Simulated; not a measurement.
# Ni2Ta4, a composed functional: a self-consistent calculation at fixed positions

Program: an electronic-structure code (development build), plane waves with its own PAW datasets. The cell is a known structure type with other elements put in, at an estimated volume. It was generated, and needn't be a real material.

## Input

Lengths are in Å, energies in eV and positions fractional. Keys for the starting density, mixing and convergence are left out.

```yaml
crystal:
  lattice:
    - [-3.049846, 3.049846, 2.500826]
    - [3.049846, -3.049846, 2.500826]
    - [3.049846, 3.049846, -2.500826]
  atoms:
    - { symbol: Ni, position: [0.25, 0.25, 0.0] }
    - { symbol: Ni, position: [0.75, 0.75, 0.0] }
    - { symbol: Ta, position: [0.663, 0.163, 0.826] }
    - { symbol: Ta, position: [0.163, 0.337, 0.5] }
    - { symbol: Ta, position: [0.337, 0.837, 0.174] }
    - { symbol: Ta, position: [0.837, 0.663, 0.5] }
kpoints:
  mp_grid: { grid: [3, 3, 3], shift: [0, 0, 0] }
magnetization:
  spin_polarized: false
scf:
  occupations: { method: fermi_dirac }
hamiltonian:
  pseudopotentials: { kind: paw }
  xc: { preset: r2scan0, exx: 0.233 }
basis:
  ecutwfc: 500
```

## Result

The hybrid ran on the mesh above. Its free energy and density were then corrected to a 5×5×4 mesh, by adding the change that an r2SCAN run showed between the two meshes.

- Free energy: -51446.8684 eV per cell, -8574.4781 eV per atom (its zero depends on the PAW datasets)
- Valence electrons: 88
- k-points at the start of the run: 6
- Spin: not polarised

Electrons near each atom are the smooth valence density's integral over a sphere (radii in Å: Ni 1.38, Ta 1.40). The spheres may overlap, only waves up to 11 Å⁻¹ are summed, and the values aren't ionic charges.

| Atom | Electrons |
|---|---|
| Ni 1 | 18.44 |
| Ni 2 | 18.44 |
| Ta 3 | 11.19 |
| Ta 4 | 11.19 |
| Ta 5 | 11.19 |
| Ta 6 | 11.19 |

Long-wave Fourier components of the smooth valence density, as its integral over the cell times exp(-iG·r), in electrons:

| h k l | d, Å | Re | Im |
|---|---|---|---|
| 0 0 1 | 4.313 | 21.4 | 0.00 |
| 1 -1 0 | 4.313 | 21.4 | 0.00 |
| 1 -1 1 | 3.050 | 15.3 | 0.00 |
| 1 -1 -1 | 3.050 | 15.3 | 0.00 |
| 1 1 -1 | 2.501 | -4.55 | 0.00 |
| 0 1 1 | 2.395 | 14.3 | 0.00 |
| 0 1 -2 | 2.395 | -14.3 | 0.00 |
| 1 0 1 | 2.395 | -14.3 | 0.00 |
| 1 0 -2 | 2.395 | 14.3 | 0.00 |
| 1 -2 0 | 2.395 | -14.3 | 0.00 |
| 1 -2 1 | 2.395 | 14.3 | 0.00 |
| 2 -1 0 | 2.395 | 14.3 | 0.00 |
| 2 -1 -1 | 2.395 | -14.3 | 0.00 |
| 0 2 -1 | 2.163 | -26.6 | 0.00 |

This state isn't known to be the ground state.
